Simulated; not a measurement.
# Se4As4Nd4, PBE: a self-consistent calculation at fixed positions

Program: an electronic-structure code (development build), plane waves with its own PAW datasets. The cell is strained, with displaced atoms. It was generated, and needn't be a real material.

## Input

Lengths are in Å, energies in eV and positions fractional. Keys for the starting density, mixing and convergence are left out.

```yaml
crystal:
  lattice:
    - [3.914069, 0.007126, -0.062784]
    - [0.007127, 4.067348, 0.025205]
    - [-0.274497, 0.110187, 17.17194]
  atoms:
    - { symbol: Se, position: [0.250075, 0.761975, 0.185503] }
    - { symbol: Se, position: [0.24539, 0.749979, 0.686375] }
    - { symbol: Se, position: [0.762327, 0.238486, 0.815851] }
    - { symbol: Se, position: [0.754952, 0.241124, 0.315309] }
    - { symbol: As, position: [0.230275, 0.257273, 0.995437] }
    - { symbol: As, position: [0.264008, 0.240935, 0.502008] }
    - { symbol: As, position: [0.767816, 0.75049, 0.001701] }
    - { symbol: As, position: [0.726448, 0.772296, 0.494448] }
    - { symbol: Nd, position: [0.256537, 0.753548, 0.361307] }
    - { symbol: Nd, position: [0.246661, 0.759753, 0.85791] }
    - { symbol: Nd, position: [0.756398, 0.262071, 0.636942] }
    - { symbol: Nd, position: [0.749009, 0.259139, 0.142432] }
kpoints:
  mp_grid: { grid: [5, 5, 1], shift: [0.0, 0.0, 0.0] }
magnetization:
  spin_polarized: false
scf:
  occupations: { method: fermi_dirac }
  lower_state_search: "off"
hamiltonian:
  pseudopotentials: { kind: paw }
  xc: pbe
basis:
  ecutwfc: 420
```

## Result

- Free energy: -70635.6763 eV per cell, -5886.3064 eV per atom (its zero depends on the PAW datasets)
- Energy extrapolated to zero smearing: -70634.5492 eV per cell
- Valence electrons: 180
- k-points at the start of the run: 13
- Spin: not polarised

Electrons near each atom are the smooth valence density's integral over a sphere (radii in Å: Se 1.40, As 1.40, Nd 1.40). The spheres may overlap, only waves up to 11 Å⁻¹ are summed, and the values aren't ionic charges.

| Atom | Electrons |
|---|---|
| Se 1 | 15.15 |
| Se 2 | 15.14 |
| Se 3 | 15.15 |
| Se 4 | 15.15 |
| As 5 | 13.95 |
| As 6 | 14.01 |
| As 7 | 13.96 |
| As 8 | 14.01 |
| Nd 9 | 11.57 |
| Nd 10 | 11.57 |
| Nd 11 | 11.55 |
| Nd 12 | 11.54 |

Long-wave Fourier components of the smooth valence density, as its integral over the cell times exp(-iG·r), in electrons:

| h k l | d, Å | Re | Im |
|---|---|---|---|
| 0 0 1 | 17.164 | -0.45 | -0.17 |
| 0 0 2 | 8.582 | 5.55 | 1.51 |
| 0 0 3 | 5.721 | -0.99 | 0.12 |
| 0 0 4 | 4.291 | 10.5 | 1.68 |
| 0 1 0 | 4.067 | 4.00 | -0.03 |
| 0 1 1 | 3.969 | -1.39 | -0.39 |
| 0 1 -1 | 3.946 | -2.62 | 0.80 |
| 1 0 0 | 3.913 | 1.85 | -0.12 |
| 1 0 -1 | 3.841 | 4.22 | -1.67 |
| 1 0 1 | 3.788 | 6.94 | 1.63 |
| 0 1 2 | 3.693 | 3.54 | 1.73 |
| 0 1 -2 | 3.657 | -3.51 | -2.87 |
| 1 0 -2 | 3.604 | 2.94 | 0.18 |
| 1 0 2 | 3.518 | -5.59 | 0.67 |

This state isn't known to be the ground state.
